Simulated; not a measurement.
# PaNa3F8, PBE: a self-consistent calculation at fixed positions

Program: an electronic-structure code (development build), plane waves with its own PAW datasets. The cell is disordered. It was generated, and needn't be a real material.

## Input

Lengths are in Å, energies in eV and positions fractional. Keys for the starting density, mixing and convergence are left out.

```yaml
crystal:
  lattice:
    - [5.975928, 0.016556, 0.806812]
    - [0.539763, 5.231295, 0.556002]
    - [-0.7331, 0.918904, 5.610427]
  atoms:
    - { symbol: Pa, position: [0.832838, 0.803854, 0.015944] }
    - { symbol: Na, position: [0.143763, 0.246507, 0.815192] }
    - { symbol: Na, position: [0.219814, 0.328156, 0.302813] }
    - { symbol: Na, position: [0.36755, 0.700337, 0.833715] }
    - { symbol: F, position: [0.584403, 0.078902, 0.394677] }
    - { symbol: F, position: [0.760111, 0.42721, 0.798941] }
    - { symbol: F, position: [0.423588, 0.970608, 0.116409] }
    - { symbol: F, position: [0.21069, 0.799799, 0.229397] }
    - { symbol: F, position: [0.56861, 0.552617, 0.51099] }
    - { symbol: F, position: [0.383739, 0.876483, 0.416384] }
    - { symbol: F, position: [0.860916, 0.088991, 0.442447] }
    - { symbol: F, position: [0.814048, 0.294345, 0.153172] }
kpoints:
  mp_grid: { grid: [3, 4, 3], shift: [0.5, 0.5, 0.5] }
magnetization:
  spin_polarized: false
scf:
  occupations: { method: cold, width: 0.1364 }
  lower_state_search: "off"
hamiltonian:
  pseudopotentials: { kind: paw }
  xc: pbe
basis:
  ecutwfc: 420
```

## Result

- Free energy: -24558.5186 eV per cell, -2046.5432 eV per atom (its zero depends on the PAW datasets)
- Energy extrapolated to zero smearing: -24558.5001 eV per cell
- Valence electrons: 96
- k-points at the start of the run: 18
- Spin: not polarised

Electrons near each atom are the smooth valence density's integral over a sphere (radii in Å: Pa 1.40, Na 1.40, F 0.96). The spheres may overlap, only waves up to 11 Å⁻¹ are summed, and the values aren't ionic charges.

| Atom | Electrons |
|---|---|
| Pa 1 | 9.47 |
| Na 2 | 8.27 |
| Na 3 | 8.28 |
| Na 4 | 8.35 |
| F 5 | 6.60 |
| F 6 | 6.63 |
| F 7 | 6.76 |
| F 8 | 6.73 |
| F 9 | 6.61 |
| F 10 | 6.71 |
| F 11 | 6.63 |
| F 12 | 6.67 |

Long-wave Fourier components of the smooth valence density, as its integral over the cell times exp(-iG·r), in electrons:

| h k l | d, Å | Re | Im |
|---|---|---|---|
| 1 0 0 | 5.986 | -7.87 | -1.77 |
| 0 0 1 | 5.551 | 1.47 | -13.4 |
| 0 1 0 | 5.085 | 7.17 | -0.76 |
| 0 1 1 | 4.326 | -3.99 | -9.78 |
| 1 1 0 | 4.129 | 4.81 | -17.2 |
| 1 0 -1 | 4.123 | 14.1 | -2.84 |
| 1 0 1 | 4.019 | 6.04 | 2.05 |
| 1 -1 0 | 3.664 | -10.9 | 9.90 |
| 1 1 1 | 3.652 | 2.48 | 1.16 |
| 1 -1 -1 | 3.376 | -0.55 | -18.9 |
| 0 1 -1 | 3.356 | -1.09 | 20.2 |
| 1 1 -1 | 3.053 | -15.2 | -6.08 |
| 2 0 0 | 2.993 | -15.4 | 10.0 |
| 1 -1 1 | 2.815 | -4.24 | 7.10 |

This state isn't known to be the ground state.
